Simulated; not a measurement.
# Sn3Rh3Tm3, revPBE: a self-consistent calculation at fixed positions

Program: an electronic-structure code (development build), plane waves with its own PAW datasets. The cell is a crystal's, with a point defect. It was generated, and needn't be a real material.

## Input

Lengths are in Å, energies in eV and positions fractional. Keys for the starting density, mixing and convergence are left out.

```yaml
crystal:
  lattice:
    - [3.738606, 6.552863, -0.003301]
    - [-3.768858, 6.570329, -0.012074]
    - [0.004295, -0.004346, 3.652635]
  atoms:
    - { symbol: Sn, position: [0.741045, 0.254038, 0.536053] }
    - { symbol: Sn, position: [0.25196, 0.002518, 0.528463] }
    - { symbol: Rh, position: [0.018992, 0.721084, 0.481574] }
    - { symbol: Sn, position: [0.34936, 0.333936, 0.50828] }
    - { symbol: Rh, position: [0.679475, 0.674026, 0.525378] }
    - { symbol: Tm, position: [0.386922, 0.623217, 0.982705] }
    - { symbol: Tm, position: [0.60676, 0.000557, 0.02277] }
    - { symbol: Tm, position: [0.989838, 0.410166, 0.033215] }
    - { symbol: Rh, position: [0.009284, 0.983577, 0.98938] }
kpoints:
  mp_grid: { grid: [3, 3, 5], shift: [0.5, 0.5, 0.5] }
magnetization:
  spin_polarized: false
scf:
  occupations: { method: fermi_dirac }
  lower_state_search: "off"
hamiltonian:
  pseudopotentials: { kind: paw }
  xc: revpbe
basis:
  ecutwfc: 420
```

## Result

- Free energy: -76078.8963 eV per cell, -8453.2107 eV per atom (its zero depends on the PAW datasets)
- Energy extrapolated to zero smearing: -76078.3205 eV per cell
- Valence electrons: 162
- k-points at the start of the run: 23
- Spin: not polarised

Electrons near each atom are the smooth valence density's integral over a sphere (radii in Å: Sn 1.40, Rh 1.40, Tm 1.40). The spheres may overlap, only waves up to 11 Å⁻¹ are summed, and the values aren't ionic charges.

| Atom | Electrons |
|---|---|
| Sn 1 | 12.48 |
| Sn 2 | 12.48 |
| Rh 3 | 16.23 |
| Sn 4 | 12.63 |
| Rh 5 | 16.28 |
| Tm 6 | 21.03 |
| Tm 7 | 21.04 |
| Tm 8 | 20.99 |
| Rh 9 | 16.48 |

Long-wave Fourier components of the smooth valence density, as the integral over the cell of the density times exp(-iG·r), in electrons:

| h k l | d, Å | Re | Im |
|---|---|---|---|
| 1 1 0 | 6.561 | -0.38 | 2.55 |
| 0 1 0 | 6.529 | -0.50 | 10.7 |
| 1 0 0 | 6.503 | 4.64 | 1.89 |
| 1 2 0 | 3.787 | 2.90 | 16.9 |
| 2 1 0 | 3.772 | 0.94 | -21.4 |
| 1 -1 0 | 3.754 | -6.60 | 11.2 |
| 0 0 1 | 3.653 | 11.5 | 1.49 |
| 2 2 0 | 3.281 | 16.2 | 2.62 |
| 0 2 0 | 3.265 | 13.5 | -5.14 |
| 2 0 0 | 3.252 | 17.7 | -3.13 |
| 1 1 -1 | 3.195 | 1.44 | -9.58 |
| 0 1 -1 | 3.192 | 6.69 | -1.85 |
| 1 1 1 | 3.188 | 8.11 | 6.05 |
| 1 0 1 | 3.186 | 2.58 | -6.47 |

This state isn't known to be the ground state. Spin polarisation was switched off, and a magnetic state may lie much lower.
